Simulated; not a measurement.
# BaFe2Ni2O8, PBE +U: a self-consistent calculation at fixed positions

Program: an electronic-structure code (development build), plane waves with its own PAW datasets. The cell is a known structure type with other elements put in, at an estimated volume. It was generated, and needn't be a real material.

## Input

Lengths are in Å, energies in eV and positions fractional. Keys for the starting density, mixing and convergence are left out.

```yaml
crystal:
  lattice:
    - [2.47099369, 4.27988393, 0.0]
    - [-2.47099369, 4.27988393, 0.0]
    - [0.0, -2.85325562, 7.30220261]
  atoms:
    - { symbol: Ba, position: [0.0, 0.0, 0.0], spin: 0.0 }
    - { symbol: Fe, position: [0.42458, 0.42458, 0.27374], spin: 4.0 }
    - { symbol: Fe, position: [0.57542, 0.57542, 0.72626], spin: -4.0 }
    - { symbol: Ni, position: [0.16972, 0.16972, 0.50916], spin: 2.0 }
    - { symbol: Ni, position: [0.83028, 0.83028, 0.49084], spin: -2.0 }
    - { symbol: O, position: [0.3507, 0.3507, 0.0521], spin: 0.0 }
    - { symbol: O, position: [0.6493, 0.6493, 0.9479], spin: 0.0 }
    - { symbol: O, position: [0.8775, 0.5655, 0.6585], spin: 0.0 }
    - { symbol: O, position: [0.2155, 0.8775, 0.6585], spin: 0.0 }
    - { symbol: O, position: [0.5655, 0.2155, 0.6585], spin: 0.0 }
    - { symbol: O, position: [0.1225, 0.4345, 0.3415], spin: 0.0 }
    - { symbol: O, position: [0.7845, 0.1225, 0.3415], spin: 0.0 }
    - { symbol: O, position: [0.4345, 0.7845, 0.3415], spin: 0.0 }
kpoints:
  mp_grid: { grid: [4, 4, 3], shift: [0.0, 0.0, 0.5] }
magnetization:
  spin_polarized: true
scf:
  occupations: { method: fermi_dirac }
hamiltonian:
  pseudopotentials: { kind: paw }
  xc: pbe
  hubbard:
    projectors: all-electron-ortho-atomic
    sites: [{ species: Fe, l: d, u_eff: 6.49 }]
basis:
  ecutwfc: 420
```

## Result

- Free energy: -31115.7361 eV per cell, -2393.5182 eV per atom (its zero depends on the PAW datasets)
- Energy extrapolated to zero smearing: -31115.6727 eV per cell
- Valence electrons: 126
- k-points at the start of the run: 26
- Spin: collinear
- Total spin moment of the cell: about 0.0 μB

Electrons near each atom are the smooth valence density's integral over a sphere (radii in Å: Ba 1.40, Fe 1.40, Ni 1.38, O 0.95). The spheres may overlap, only waves up to 11 Å⁻¹ are summed, and the values aren't ionic charges. The spin moments are the program's own, from other spheres that don't overlap.

| Atom | Electrons | Spin moment, μB |
|---|---|---|
| Ba 1 | 7.34 | 0.00 |
| Fe 2 | 18.38 | 2.85 |
| Fe 3 | 18.38 | -2.85 |
| Ni 4 | 17.90 | 0.70 |
| Ni 5 | 17.90 | -0.70 |
| O 6 | 5.72 | 0.03 |
| O 7 | 5.72 | -0.03 |
| O 8 | 5.72 | 0.03 |
| O 9 | 5.72 | 0.03 |
| O 10 | 5.72 | 0.03 |
| O 11 | 5.72 | -0.03 |
| O 12 | 5.72 | -0.03 |
| O 13 | 5.72 | -0.03 |

Long-wave Fourier components of the smooth valence density, as its integral over the cell times exp(-iG·r), in electrons:

| h k l | d, Å | Re | Im |
|---|---|---|---|
| 0 0 1 | 7.302 | -37.9 | 0.00 |
| 0 1 0 | 4.200 | -8.90 | 0.00 |
| 1 0 0 | 4.200 | -8.90 | 0.00 |
| 1 1 -1 | 4.200 | -8.90 | 0.00 |
| 0 1 -1 | 3.986 | 1.89 | 0.00 |
| 1 0 -1 | 3.986 | 1.89 | 0.00 |
| 1 1 0 | 3.986 | 1.89 | 0.00 |
| 0 0 2 | 3.651 | 5.90 | 0.00 |
| 0 1 1 | 3.372 | -24.5 | 0.00 |
| 1 0 1 | 3.372 | -24.5 | 0.00 |
| 1 1 -2 | 3.372 | -24.5 | 0.00 |
| 1 1 1 | 3.062 | 34.6 | 0.00 |
| 0 1 -2 | 3.062 | 34.6 | 0.00 |
| 1 0 -2 | 3.062 | 34.6 | 0.00 |

This state isn't known to be the ground state.
